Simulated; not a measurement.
# Sr6Tl6, r2SCAN: a self-consistent calculation at fixed positions

Program: an electronic-structure code (development build), plane waves with its own PAW datasets. The cell is a slab in vacuum. It was generated, and needn't be a real material.

## Input

Lengths are in Å, energies in eV and positions fractional. Keys for the starting density, mixing and convergence are left out.

```yaml
crystal:
  lattice:
    - [4.015909, 0.0, 0.0]
    - [0.02265, -4.000034, 0.0]
    - [0.0, 0.0, 37.291502]
  atoms:
    - { symbol: Sr, position: [0.001516, 0.973357, 0.08198] }
    - { symbol: Sr, position: [0.967182, 0.989613, 0.188414] }
    - { symbol: Sr, position: [0.058423, 0.980567, 0.295352] }
    - { symbol: Sr, position: [0.969151, 0.070114, 0.412833] }
    - { symbol: Sr, position: [0.992321, 0.022289, 0.513504] }
    - { symbol: Sr, position: [0.982856, 0.07256, 0.62591] }
    - { symbol: Tl, position: [0.437804, 0.499237, 0.03078] }
    - { symbol: Tl, position: [0.516001, 0.43286, 0.135101] }
    - { symbol: Tl, position: [0.537139, 0.531885, 0.244401] }
    - { symbol: Tl, position: [0.438726, 0.519459, 0.352252] }
    - { symbol: Tl, position: [0.521296, 0.487922, 0.459435] }
    - { symbol: Tl, position: [0.536589, 0.474445, 0.570866] }
kpoints:
  mp_grid: { grid: [5, 5, 1], shift: [0.5, 0.0, 0.0] }
magnetization:
  spin_polarized: false
scf:
  occupations: { method: fermi_dirac }
  lower_state_search: "off"
hamiltonian:
  pseudopotentials: { kind: paw }
  xc: r2scan
basis:
  ecutwfc: 500
```

## Result

- Free energy: -90086.1164 eV per cell, -7507.1764 eV per atom (its zero depends on the PAW datasets)
- Energy extrapolated to zero smearing: -90086.0105 eV per cell
- Valence electrons: 138
- k-points at the start of the run: 13
- Spin: not polarised

Electrons near each atom are the smooth valence density's integral over a sphere (radii in Å: Sr 1.40, Tl 1.40). The spheres may overlap, only waves up to 11 Å⁻¹ are summed, and the values aren't ionic charges.

| Atom | Electrons |
|---|---|
| Sr 1 | 8.04 |
| Sr 2 | 8.03 |
| Sr 3 | 8.04 |
| Sr 4 | 8.05 |
| Sr 5 | 8.02 |
| Sr 6 | 7.98 |
| Tl 7 | 11.24 |
| Tl 8 | 11.37 |
| Tl 9 | 11.36 |
| Tl 10 | 11.31 |
| Tl 11 | 11.40 |
| Tl 12 | 11.35 |

Long-wave Fourier components of the smooth valence density, as its integral over the cell times exp(-iG·r), in electrons:

| h k l | d, Å | Re | Im |
|---|---|---|---|
| 0 0 1 | 37.291 | -26.0 | -54.1 |
| 0 0 2 | 18.646 | 16.9 | -22.4 |
| 0 0 3 | 12.431 | -4.45 | -2.19 |
| 0 0 4 | 9.323 | -3.43 | -14.4 |
| 0 0 5 | 7.458 | 6.24 | -9.59 |
| 0 0 6 | 6.215 | -5.55 | 1.29 |
| 0 0 7 | 5.327 | 3.31 | -11.5 |
| 0 0 8 | 4.661 | 3.87 | -0.15 |
| 0 0 9 | 4.144 | 3.55 | -16.2 |
| 1 0 0 | 4.016 | -16.1 | 0.58 |
| 0 1 0 | 4.000 | -17.7 | -6.90 |
| 1 0 1 | 3.993 | -4.19 | 5.37 |
| 1 0 -1 | 3.993 | -0.15 | -14.1 |
| 0 1 1 | 3.977 | 1.49 | 13.9 |

This state isn't known to be the ground state.
